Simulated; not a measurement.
# Cd2Pd2, r2SCAN: a self-consistent calculation at fixed positions

Program: an electronic-structure code (development build), plane waves with its own PAW datasets. The cell is strained, with displaced atoms. It was generated, and needn't be a real material.

## Input

Lengths are in Å, energies in eV and positions fractional. Keys for the starting density, mixing and convergence are left out.

```yaml
crystal:
  lattice:
    - [5.98658, -0.03649, 0.076668]
    - [-0.018245, 3.086362, 0.00389]
    - [0.045974, 0.004666, 3.546751]
  atoms:
    - { symbol: Cd, position: [0.980024, 0.937404, 0.03535] }
    - { symbol: Cd, position: [0.523045, 0.028198, 0.052916] }
    - { symbol: Pd, position: [0.227129, 0.45772, 0.54427] }
    - { symbol: Pd, position: [0.762755, 0.3968, 0.431997] }
kpoints:
  mp_grid: { grid: [3, 6, 5], shift: [0.0, 0.0, 0.0] }
magnetization:
  spin_polarized: false
scf:
  occupations: { method: tetrahedron }
  lower_state_search: "off"
hamiltonian:
  pseudopotentials: { kind: paw }
  xc: r2scan
basis:
  ecutwfc: 500
```

## Result

- Free energy: -30507.9035 eV per cell, -7626.9759 eV per atom (its zero depends on the PAW datasets)
- Valence electrons: 76
- k-points at the start of the run: 46
- Spin: not polarised

Electrons near each atom are the smooth valence density's integral over a sphere (radii in Å: Cd 1.40, Pd 1.40). The spheres may overlap, only waves up to 11 Å⁻¹ are summed, and the values aren't ionic charges.

| Atom | Electrons |
|---|---|
| Cd 1 | 19.15 |
| Cd 2 | 19.06 |
| Pd 3 | 17.31 |
| Pd 4 | 17.72 |

Long-wave Fourier components of the smooth valence density, as its integral over the cell times exp(-iG·r), in electrons:

| h k l | d, Å | Re | Im |
|---|---|---|---|
| 1 0 0 | 5.985 | 3.63 | 4.91 |
| 0 0 1 | 3.546 | 3.97 | -10.0 |
| 0 1 0 | 3.086 | 5.11 | -7.56 |
| 1 0 1 | 3.086 | 7.20 | 5.60 |
| 1 0 -1 | 3.017 | -11.1 | 2.55 |
| 2 0 0 | 2.992 | 3.18 | -1.96 |
| 1 -1 0 | 2.756 | -6.38 | -1.07 |
| 1 1 0 | 2.730 | 0.52 | 11.0 |
| 0 1 1 | 2.331 | 33.7 | 4.44 |
| 0 1 -1 | 2.325 | 36.3 | 14.6 |
| 2 0 1 | 2.317 | 37.5 | -3.51 |
| 2 0 -1 | 2.258 | 34.7 | 5.10 |
| 1 -1 1 | 2.186 | -1.53 | -1.49 |
| 1 1 1 | 2.178 | -4.27 | 5.44 |

This state isn't known to be the ground state.
